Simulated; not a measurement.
# Pb2La, PBE: a self-consistent calculation at fixed positions

Program: an electronic-structure code (development build), plane waves with its own PAW datasets. The cell is a known structure type with other elements put in, at an estimated volume. It was generated, and needn't be a real material.

## Input

Lengths are in Å, energies in eV and positions fractional. Keys for the starting density, mixing and convergence are left out.

```yaml
crystal:
  lattice:
    - [4.44367, 0.0, 0.0]
    - [-2.221835, 3.848332, 0.0]
    - [0.0, 0.0, 5.164192]
  atoms:
    - { symbol: Pb, position: [0.3333, 0.6667, 0.5] }
    - { symbol: Pb, position: [0.6666, 0.3333, 0.5] }
    - { symbol: La, position: [0.0, 0.0, 0.0] }
kpoints:
  mp_grid: { grid: [5, 5, 4], shift: [0.0, 0.0, 0.0] }
magnetization:
  spin_polarized: false
scf:
  occupations: { method: fermi_dirac }
  lower_state_search: "off"
hamiltonian:
  pseudopotentials: { kind: paw }
  xc: pbe
basis:
  ecutwfc: 420
```

## Result

- Free energy: -30061.1928 eV per cell, -10020.3976 eV per atom (its zero depends on the PAW datasets)
- Energy extrapolated to zero smearing: -30061.1653 eV per cell
- Valence electrons: 39
- k-points at the start of the run: 27
- Spin: not polarised

Electrons near each atom are the smooth valence density's integral over a sphere (radii in Å: Pb 1.40, La 1.40). The spheres may overlap, only waves up to 11 Å⁻¹ are summed, and the values aren't ionic charges.

| Atom | Electrons |
|---|---|
| Pb 1 | 12.49 |
| Pb 2 | 12.49 |
| La 3 | 8.17 |

Long-wave Fourier components of the smooth valence density, as its integral over the cell times exp(-iG·r), in electrons:

| h k l | d, Å | Re | Im |
|---|---|---|---|
| 0 0 1 | 5.164 | -14.6 | 0.00 |
| 0 1 0 | 3.848 | -3.73 | 0.00 |
| 1 0 0 | 3.848 | -3.74 | 0.00 |
| 1 -1 0 | 3.848 | -3.74 | 0.00 |
| 0 1 1 | 3.086 | 11.8 | 0.00 |
| 0 1 -1 | 3.086 | 11.8 | 0.00 |
| 1 0 1 | 3.086 | 11.8 | 0.00 |
| 1 0 -1 | 3.086 | 11.8 | 0.00 |
| 1 -1 1 | 3.086 | 11.8 | 0.00 |
| 1 -1 -1 | 3.086 | 11.8 | 0.00 |
| 0 0 2 | 2.582 | 15.5 | 0.00 |
| 1 1 0 | 2.222 | 12.2 | 0.00 |
| 1 -2 0 | 2.222 | 12.2 | 0.00 |
| 2 -1 0 | 2.222 | 12.2 | 0.01 |

This state isn't known to be the ground state.
